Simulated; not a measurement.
# CsHgBr3, r2SCAN: a self-consistent calculation at fixed positions

Program: an electronic-structure code (development build), plane waves with its own PAW datasets. The cell matches entry 1010118 of the Crystallography Open Database, at 1.026 times its volume per atom.

## Input

Lengths are in Å, energies in eV and positions fractional. Keys for the starting density, mixing and convergence are left out.

```yaml
crystal:
  lattice:
    - [5.819614, 0.0, 0.0]
    - [0.0, 5.819614, 0.0]
    - [0.0, 0.0, 5.819614]
  atoms:
    - { symbol: Cs, position: [0.0, 0.0, 0.0] }
    - { symbol: Hg, position: [0.5, 0.5, 0.5] }
    - { symbol: Br, position: [0.0, 0.5, 0.5] }
    - { symbol: Br, position: [0.5, 0.0, 0.5] }
    - { symbol: Br, position: [0.5, 0.5, 0.0] }
kpoints:
  mp_grid: { grid: [3, 3, 3], shift: [0.0, 0.0, 0.0] }
magnetization:
  spin_polarized: false
scf:
  occupations: { method: fermi_dirac }
  lower_state_search: "off"
hamiltonian:
  pseudopotentials: { kind: paw }
  xc: r2scan
basis:
  ecutwfc: 500
```

## Result

- Free energy: -27898.0192 eV per cell, -5579.6038 eV per atom (its zero depends on the PAW datasets)
- Energy extrapolated to zero smearing: -27898.0019 eV per cell
- Valence electrons: 50
- k-points at the start of the run: 4
- Spin: not polarised

Electrons near each atom are the smooth valence density's integral over a sphere (radii in Å: Cs 1.40, Hg 1.40, Br 1.40). The spheres may overlap, only waves up to 11 Å⁻¹ are summed, and the values aren't ionic charges.

| Atom | Electrons |
|---|---|
| Cs 1 | 6.66 |
| Hg 2 | 18.32 |
| Br 3 | 6.02 |
| Br 4 | 6.02 |
| Br 5 | 6.02 |

Long-wave Fourier components of the smooth valence density, as its integral over the cell times exp(-iG·r), in electrons:

| h k l | d, Å | Re | Im |
|---|---|---|---|
| 0 0 1 | 5.820 | -16.5 | 0.00 |
| 0 1 0 | 5.820 | -16.5 | 0.00 |
| 1 0 0 | 5.820 | -16.5 | 0.00 |
| 0 1 1 | 4.115 | 15.5 | 0.00 |
| 0 1 -1 | 4.115 | 15.5 | 0.00 |
| 1 0 1 | 4.115 | 15.5 | 0.00 |
| 1 0 -1 | 4.115 | 15.5 | 0.00 |
| 1 1 0 | 4.115 | 15.5 | 0.00 |
| 1 -1 0 | 4.115 | 15.5 | 0.00 |
| 1 1 1 | 3.360 | 0.49 | 0.00 |
| 1 1 -1 | 3.360 | 0.49 | 0.00 |
| 1 -1 1 | 3.360 | 0.49 | 0.00 |
| 1 -1 -1 | 3.360 | 0.49 | 0.00 |
| 0 0 2 | 2.910 | 23.0 | 0.00 |

This state isn't known to be the ground state.
